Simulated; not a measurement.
# Er2Se4Y2, PBE: a self-consistent calculation at fixed positions

Program: an electronic-structure code (development build), plane waves with its own PAW datasets. The cell is disordered. It was generated, and needn't be a real material.

## Input

Lengths are in Å, energies in eV and positions fractional. Keys for the starting density, mixing and convergence are left out.

```yaml
crystal:
  lattice:
    - [5.083176, 0.507584, 0.805265]
    - [0.627993, 6.501539, 0.413507]
    - [0.00738, 0.465179, 6.402198]
  atoms:
    - { symbol: Er, position: [0.067332, 0.855799, 0.110304] }
    - { symbol: Er, position: [0.659886, 0.513689, 0.093076] }
    - { symbol: Se, position: [0.686502, 0.229475, 0.54196] }
    - { symbol: Se, position: [0.941862, 0.519311, 0.437181] }
    - { symbol: Se, position: [0.594695, 0.122402, 0.938644] }
    - { symbol: Se, position: [0.183571, 0.253009, 0.192414] }
    - { symbol: "Y", position: [0.49247, 0.87292, 0.445046] }
    - { symbol: "Y", position: [0.238955, 0.494824, 0.771298] }
kpoints:
  mp_grid: { grid: [4, 3, 3], shift: [0.0, 0.0, 0.5] }
magnetization:
  spin_polarized: false
scf:
  occupations: { method: fermi_dirac }
  lower_state_search: "off"
hamiltonian:
  pseudopotentials: { kind: paw }
  xc: pbe
basis:
  ecutwfc: 420
```

## Result

- Free energy: -53749.0706 eV per cell, -6718.6338 eV per atom (its zero depends on the PAW datasets)
- Energy extrapolated to zero smearing: -53748.5171 eV per cell
- Valence electrons: 130
- k-points at the start of the run: 19
- Spin: not polarised

Electrons near each atom are the smooth valence density's integral over a sphere (radii in Å: Er 1.40, Se 1.40, Y 1.40). The spheres may overlap, only waves up to 11 Å⁻¹ are summed, and the values aren't ionic charges.

| Atom | Electrons |
|---|---|
| Er 1 | 20.06 |
| Er 2 | 20.10 |
| Se 3 | 15.15 |
| Se 4 | 15.23 |
| Se 5 | 15.10 |
| Se 6 | 15.19 |
| Y 7 | 8.85 |
| Y 8 | 8.95 |

Long-wave Fourier components of the smooth valence density, as its integral over the cell times exp(-iG·r), in electrons:

| h k l | d, Å | Re | Im |
|---|---|---|---|
| 0 1 0 | 6.375 | -12.6 | -13.9 |
| 0 0 1 | 6.297 | 15.4 | -27.4 |
| 1 0 0 | 5.015 | 1.09 | 12.3 |
| 0 1 1 | 4.737 | 14.1 | 7.81 |
| 1 1 0 | 4.349 | 2.02 | 5.73 |
| 0 1 -1 | 4.260 | 0.20 | 1.98 |
| 1 0 1 | 4.223 | -7.77 | -24.2 |
| 1 1 1 | 3.955 | -7.34 | 9.97 |
| 1 0 -1 | 3.679 | 1.34 | 9.36 |
| 1 -1 0 | 3.631 | -14.5 | -23.8 |
| 1 1 -1 | 3.292 | 35.8 | 0.59 |
| 1 -1 1 | 3.203 | 10.9 | -35.5 |
| 0 2 0 | 3.187 | 5.65 | 1.50 |
| 0 0 2 | 3.149 | 24.8 | -21.0 |

This state isn't known to be the ground state.
